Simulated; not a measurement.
# AgBr, PBE: a self-consistent calculation at fixed positions

Program: an electronic-structure code (development build), plane waves with its own PAW datasets. The cell is a known structure type with other elements put in, then strained and with its atoms displaced. It was generated, and needn't be a real material.

## Input

Lengths are in Å, energies in eV and positions fractional. Keys for the starting density, mixing and convergence are left out.

```yaml
crystal:
  lattice:
    - [3.740331, 0.035788, -0.058582]
    - [0.035788, 3.979616, -0.16881]
    - [-0.058582, -0.16881, 3.778256]
  atoms:
    - { symbol: Ag, position: [0.003007, 0.022036, 0.026033] }
    - { symbol: Br, position: [0.537732, 0.502926, 0.512438] }
kpoints:
  mp_grid: { grid: [5, 5, 5], shift: [0.5, 0.5, 0.0] }
magnetization:
  spin_polarized: false
scf:
  occupations: { method: fermi_dirac, width: 0.0992 }
  lower_state_search: "off"
hamiltonian:
  pseudopotentials: { kind: paw }
  xc: pbe
basis:
  ecutwfc: 420
```

## Result

- Free energy: -10373.8422 eV per cell, -5186.9211 eV per atom (its zero depends on the PAW datasets)
- Energy extrapolated to zero smearing: -10373.8419 eV per cell
- Valence electrons: 26
- k-points at the start of the run: 63
- Spin: not polarised

Electrons near each atom are the smooth valence density's integral over a sphere (radii in Å: Ag 1.40, Br 1.40). The spheres may overlap, only waves up to 11 Å⁻¹ are summed, and the values aren't ionic charges.

| Atom | Electrons |
|---|---|
| Ag 1 | 17.69 |
| Br 2 | 5.96 |

Long-wave Fourier components of the smooth valence density, as its integral over the cell times exp(-iG·r), in electrons:

| h k l | d, Å | Re | Im |
|---|---|---|---|
| 0 1 0 | 3.968 | 10.4 | -1.97 |
| 0 0 1 | 3.766 | 10.2 | -2.04 |
| 1 0 0 | 3.739 | 10.5 | 0.68 |
| 0 1 -1 | 2.858 | 14.8 | 0.46 |
| 1 1 0 | 2.744 | 14.0 | -2.44 |
| 1 -1 0 | 2.699 | 13.8 | 0.91 |
| 1 0 -1 | 2.694 | 13.7 | 1.33 |
| 0 1 1 | 2.621 | 13.0 | -3.59 |
| 1 0 1 | 2.614 | 13.2 | -2.70 |
| 1 1 -1 | 2.309 | 8.73 | 0.31 |
| 1 -1 1 | 2.233 | 8.55 | -0.07 |
| 1 -1 -1 | 2.156 | 7.92 | 2.76 |
| 1 1 1 | 2.136 | 7.80 | -2.58 |
| 0 2 0 | 1.984 | 8.79 | -2.32 |

This state isn't known to be the ground state.
